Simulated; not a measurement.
# Na5N6Si5, PBE: a self-consistent calculation at fixed positions

Program: an electronic-structure code (development build), plane waves with its own PAW datasets. The system is an isolated atom, molecule or cluster in a periodic box.

## Input

Lengths are in Å, energies in eV and positions fractional. Keys for the starting density, mixing and convergence are left out.

```yaml
crystal:
  lattice:
    - [18.033644, 0.0, 0.0]
    - [0.0, 18.219684, 0.0]
    - [0.0, 0.0, 14.666981]
  atoms:
    - { symbol: Na, position: [0.419682191, 0.502098403, 0.521616615] }
    - { symbol: Na, position: [0.45796329, 0.584083606, 0.366164579] }
    - { symbol: Na, position: [0.446766194, 0.351152443, 0.491132249] }
    - { symbol: Na, position: [0.432206029, 0.733000212, 0.400203588] }
    - { symbol: Na, position: [0.405250286, 0.266999788, 0.647434623] }
    - { symbol: "N", position: [0.499397147, 0.510657005, 0.645802746] }
    - { symbol: Si, position: [0.569739166, 0.522768448, 0.590590726] }
    - { symbol: "N", position: [0.646940595, 0.530909653, 0.644764747] }
    - { symbol: "N", position: [0.577598081, 0.456963265, 0.506207613] }
    - { symbol: Si, position: [0.554156555, 0.459558804, 0.405743134] }
    - { symbol: "N", position: [0.468423272, 0.448575933, 0.385370746] }
    - { symbol: Si, position: [0.393612982, 0.442551415, 0.331673709] }
    - { symbol: "N", position: [0.323569105, 0.428316187, 0.378236807] }
    - { symbol: Si, position: [0.730245766, 0.541547405, 0.668326291] }
    - { symbol: "N", position: [0.292047386, 0.487062436, 0.542961459] }
    - { symbol: Si, position: [0.269754234, 0.4895597, 0.443968801] }
kpoints:
  mp_grid: { grid: [1, 1, 1], shift: [0.0, 0.0, 0.0] }
magnetization:
  spin_polarized: true
scf:
  occupations: { method: fermi_dirac }
hamiltonian:
  pseudopotentials: { kind: paw }
  xc: pbe
basis:
  ecutwfc: 420
```

## Result

- Free energy: -12902.1389 eV per cell, -806.3837 eV per atom (its zero depends on the PAW datasets)
- Energy extrapolated to zero smearing: -12902.0467 eV per cell
- Valence electrons: 95
- k-points at the start of the run: 1
- Spin: collinear
- Total spin moment of the cell: about 2.6 μB

Electrons near each atom are the smooth valence density's integral over a sphere (radii in Å: Na 1.40, N 1.02, Si 1.40). The spheres may overlap, only waves up to 11 Å⁻¹ are summed, and the values aren't ionic charges. The spin moments are the program's own, from other spheres that don't overlap.

| Atom | Electrons | Spin moment, μB |
|---|---|---|
| Na 1 | 8.47 | 0.00 |
| Na 2 | 8.30 | 0.02 |
| Na 3 | 8.25 | 0.03 |
| Na 4 | 8.19 | 0.09 |
| Na 5 | 8.17 | 0.14 |
| N 6 | 4.86 | 0.24 |
| Si 7 | 5.98 | 0.00 |
| N 8 | 5.22 | 0.01 |
| N 9 | 5.16 | 0.11 |
| Si 10 | 5.37 | 0.01 |
| N 11 | 5.36 | 0.01 |
| Si 12 | 5.76 | -0.01 |
| N 13 | 5.21 | -0.01 |
| Si 14 | 3.95 | 0.00 |
| N 15 | 4.86 | 0.09 |
| Si 16 | 4.84 | 0.03 |

Long-wave Fourier components of the smooth valence density, as its integral over the cell times exp(-iG·r), in electrons:

| h k l | d, Å | Re | Im |
|---|---|---|---|
| 0 1 0 | 18.220 | -71.7 | -7.78 |
| 1 0 0 | 18.034 | -71.7 | -21.6 |
| 0 0 1 | 14.667 | -72.4 | -2.58 |
| 1 1 0 | 12.817 | 45.0 | 18.0 |
| 1 -1 0 | 12.817 | 58.9 | 6.46 |
| 0 1 1 | 11.425 | 63.4 | 9.03 |
| 0 1 -1 | 11.425 | 46.9 | 4.16 |
| 1 0 1 | 11.379 | 43.6 | 23.3 |
| 1 0 -1 | 11.379 | 66.5 | 13.9 |
| 1 1 1 | 9.651 | -32.9 | -26.6 |
| 1 1 -1 | 9.651 | -39.1 | -6.82 |
| 1 -1 1 | 9.651 | -24.0 | -5.15 |
| 1 -1 -1 | 9.651 | -65.0 | -8.60 |
| 0 2 0 | 9.110 | 34.9 | 9.79 |

This state isn't known to be the ground state.
